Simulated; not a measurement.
# NdNiO3, a composed functional: a self-consistent calculation at fixed positions

Program: an electronic-structure code (development build), plane waves with its own PAW datasets. The cell is a known structure type with other elements put in, at an estimated volume. It was generated, and needn't be a real material.

## Input

Lengths are in Å, energies in eV and positions fractional. Keys for the starting density, mixing and convergence are left out.

```yaml
crystal:
  lattice:
    - [3.895563, 0.0, 0.0]
    - [0.0, 3.895563, 0.0]
    - [0.0, 0.0, 3.895563]
  atoms:
    - { symbol: Nd, position: [0.5, 0.5, 0.5], spin: 3.0 }
    - { symbol: Ni, position: [0.0, 0.0, 0.0], spin: 2.0 }
    - { symbol: O, position: [0.5, 0.0, 0.0] }
    - { symbol: O, position: [0.0, 0.5, 0.0] }
    - { symbol: O, position: [0.0, 0.0, 0.5] }
kpoints:
  mp_grid: { grid: [5, 5, 5], shift: [0, 0, 0] }
magnetization:
  spin_polarized: true
scf:
  occupations: { method: fermi_dirac }
hamiltonian:
  pseudopotentials: { kind: paw }
  xc:
    exchange: pbe
    correlation: pbe
    exx: { coeff: 0.243, omega: 0.269 }
basis:
  ecutwfc: 420
```

## Result

- Free energy: -14876.4913 eV per cell, -2975.2983 eV per atom (its zero depends on the PAW datasets)
- Energy extrapolated to zero smearing: -14876.4756 eV per cell
- Valence electrons: 50
- k-points at the start of the run: 10
- Spin: collinear
- Total spin moment of the cell: about 4.0 μB

Electrons near each atom are the smooth valence density's integral over a sphere (radii in Å: Nd 1.40, Ni 1.38, O 0.95). The spheres may overlap, only waves up to 11 Å⁻¹ are summed, and the values aren't ionic charges. The spin moments are the program's own, from other spheres that don't overlap.

| Atom | Electrons | Spin moment, μB |
|---|---|---|
| Nd 1 | 11.18 | 2.98 |
| Ni 2 | 18.41 | 1.22 |
| O 3 | 5.68 | -0.10 |
| O 4 | 5.68 | -0.10 |
| O 5 | 5.68 | -0.10 |

Long-wave Fourier components of the smooth valence density, as the integral over the cell of the density times exp(-iG·r), in electrons:

| h k l | d, Å | Re | Im |
|---|---|---|---|
| 0 0 1 | 3.896 | 11.5 | 0.00 |
| 0 1 0 | 3.896 | 11.5 | 0.00 |
| 1 0 0 | 3.896 | 11.5 | 0.00 |
| 0 1 1 | 2.755 | 14.3 | 0.00 |
| 0 1 -1 | 2.755 | 14.3 | 0.00 |
| 1 0 1 | 2.755 | 14.3 | 0.00 |
| 1 0 -1 | 2.755 | 14.3 | 0.00 |
| 1 1 0 | 2.755 | 14.3 | 0.00 |
| 1 -1 0 | 2.755 | 14.3 | 0.00 |
| 1 1 1 | 2.249 | -3.26 | 0.00 |
| 1 1 -1 | 2.249 | -3.26 | 0.00 |
| 1 -1 1 | 2.249 | -3.27 | 0.00 |
| 1 -1 -1 | 2.249 | -3.26 | 0.00 |
| 0 0 2 | 1.948 | 21.8 | 0.00 |

This state isn't known to be the ground state. A hybrid can settle in a wrong state on a partly filled d or f shell, so these values are doubtful.
